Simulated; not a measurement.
# HgO2, PBE0: a self-consistent calculation at fixed positions

Program: an electronic-structure code (development build), plane waves with its own PAW datasets. The cell is strained, with displaced atoms. It was generated, and needn't be a real material.

## Input

Lengths are in Å, energies in eV and positions fractional. Keys for the starting density, mixing and convergence are left out.

```yaml
crystal:
  lattice:
    - [2.088511, 2.675146, 0.001576]
    - [2.131098, -2.710018, -0.068476]
    - [1.101276, -0.051525, -3.281281]
  atoms:
    - { symbol: Hg, position: [0.009579, 0.992792, 0.020833] }
    - { symbol: O, position: [0.464804, 0.495913, 0.705109] }
    - { symbol: O, position: [0.529021, 0.518432, 0.258459] }
kpoints:
  mp_grid: { grid: [4, 4, 4], shift: [0, 0, 0] }
magnetization:
  spin_polarized: false
scf:
  occupations: { method: fermi_dirac }
hamiltonian:
  pseudopotentials: { kind: paw }
  xc: pbe0
basis:
  ecutwfc: 420
```

## Result

The hybrid ran on the mesh above. Its free energy and density were then corrected to a 6×6×6 mesh, by adding the change that a PBE run showed between the two meshes.

- Free energy: -14941.7783 eV per cell, -4980.5928 eV per atom (its zero depends on the PAW datasets)
- Valence electrons: 32
- k-points at the start of the run: 36
- Spin: not polarised

Electrons near each atom are the smooth valence density's integral over a sphere (radii in Å: Hg 1.40, O 0.95). The spheres may overlap, only waves up to 11 Å⁻¹ are summed, and the values aren't ionic charges.

| Atom | Electrons |
|---|---|
| Hg 1 | 18.95 |
| O 2 | 5.72 |
| O 3 | 5.75 |

Long-wave Fourier components of the smooth valence density, as its integral over the cell times exp(-iG·r), in electrons:

| h k l | d, Å | Re | Im |
|---|---|---|---|
| 0 0 1 | 3.263 | 11.8 | -1.87 |
| 0 1 0 | 3.210 | 4.07 | 1.01 |
| 1 0 0 | 3.189 | 4.18 | -0.95 |
| 0 1 1 | 2.704 | 13.1 | -0.86 |
| 1 -1 0 | 2.692 | 19.0 | -0.68 |
| 1 0 1 | 2.636 | 13.6 | -1.72 |
| 1 -1 -1 | 2.103 | 8.29 | 0.23 |
| 1 -1 1 | 2.050 | 6.19 | -2.20 |
| 1 0 -1 | 2.039 | 7.83 | 0.60 |
| 1 1 1 | 2.024 | 5.51 | -1.39 |
| 0 1 -1 | 2.019 | 8.45 | 1.33 |
| 1 1 0 | 1.990 | 13.5 | -0.27 |
| 0 1 2 | 1.657 | 9.73 | -0.35 |
| 1 -2 0 | 1.640 | 1.34 | -1.25 |

This state isn't known to be the ground state.
